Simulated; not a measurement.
# B2Tm2Rh6, PBE: a self-consistent calculation at fixed positions

Program: an electronic-structure code (development build), plane waves with its own PAW datasets. The cell matches entry 1511317 of the Crystallography Open Database, at 0.994 times its volume per atom.

## Input

Lengths are in Å, energies in eV and positions fractional. Keys for the starting density, mixing and convergence are left out.

```yaml
crystal:
  lattice:
    - [4.13671076, 4.13671076, 0.0]
    - [0.0, 4.13671076, 4.13671076]
    - [4.13671076, 0.0, 4.13671076]
  atoms:
    - { symbol: B, position: [0.25, 0.25, 0.25] }
    - { symbol: B, position: [0.75, 0.75, 0.75] }
    - { symbol: Tm, position: [0.0, 0.0, 0.0] }
    - { symbol: Tm, position: [0.5, 0.5, 0.5] }
    - { symbol: Rh, position: [0.0, 0.5, 0.0] }
    - { symbol: Rh, position: [0.5, 0.0, 0.5] }
    - { symbol: Rh, position: [0.0, 0.0, 0.5] }
    - { symbol: Rh, position: [0.5, 0.5, 0.0] }
    - { symbol: Rh, position: [0.0, 0.5, 0.5] }
    - { symbol: Rh, position: [0.5, 0.0, 0.0] }
  symmetry: { detect: false, time_reversal: true }
kpoints:
  mp_grid: { grid: [4, 4, 4], shift: [0.0, 0.0, 0.0] }
magnetization:
  spin_polarized: true
scf:
  occupations: { method: fermi_dirac }
  lower_state_search: "off"
hamiltonian:
  pseudopotentials: { kind: paw }
  xc: pbe
basis:
  ecutwfc: 420
```

## Result

- Free energy: -64558.8839 eV per cell, -6455.8884 eV per atom (its zero depends on the PAW datasets)
- Energy extrapolated to zero smearing: -64558.6035 eV per cell
- Valence electrons: 154
- k-points at the start of the run: 36
- Spin: collinear
- Total spin moment of the cell: about 3.7 μB

Electrons near each atom are the smooth valence density's integral over a sphere (radii in Å: B 1.15, Tm 1.40, Rh 1.40). The spheres may overlap, only waves up to 11 Å⁻¹ are summed, and the values aren't ionic charges. The spin moments are the program's own, from other spheres that don't overlap.

| Atom | Electrons | Spin moment, μB |
|---|---|---|
| B 1 | 3.55 | 0.00 |
| B 2 | 3.55 | 0.00 |
| Tm 3 | 20.96 | 1.67 |
| Tm 4 | 20.96 | 1.67 |
| Rh 5 | 16.55 | 0.05 |
| Rh 6 | 16.55 | 0.05 |
| Rh 7 | 16.55 | 0.05 |
| Rh 8 | 16.55 | 0.05 |
| Rh 9 | 16.55 | 0.05 |
| Rh 10 | 16.55 | 0.05 |

Long-wave Fourier components of the smooth valence density, as its integral over the cell times exp(-iG·r), in electrons:

| h k l | d, Å | Re | Im |
|---|---|---|---|
| 0 1 1 | 4.137 | 6.37 | 0.00 |
| 1 0 1 | 4.137 | 6.37 | 0.00 |
| 1 1 0 | 4.137 | 6.37 | 0.00 |
| 0 1 -1 | 2.925 | 12.5 | 0.00 |
| 1 0 -1 | 2.925 | 12.5 | 0.00 |
| 1 1 2 | 2.925 | 12.5 | 0.00 |
| 1 2 1 | 2.925 | 12.5 | 0.00 |
| 1 -1 0 | 2.925 | 12.5 | 0.00 |
| 2 1 1 | 2.925 | 12.5 | 0.00 |
| 0 0 2 | 2.388 | 76.0 | 0.00 |
| 0 2 0 | 2.388 | 76.0 | 0.00 |
| 2 0 0 | 2.388 | 76.0 | 0.00 |
| 2 2 2 | 2.388 | 76.0 | 0.00 |
| 0 2 2 | 2.068 | 66.9 | 0.00 |

This state isn't known to be the ground state. An open f shell has many self-consistent states, and a run often ends in a higher one.
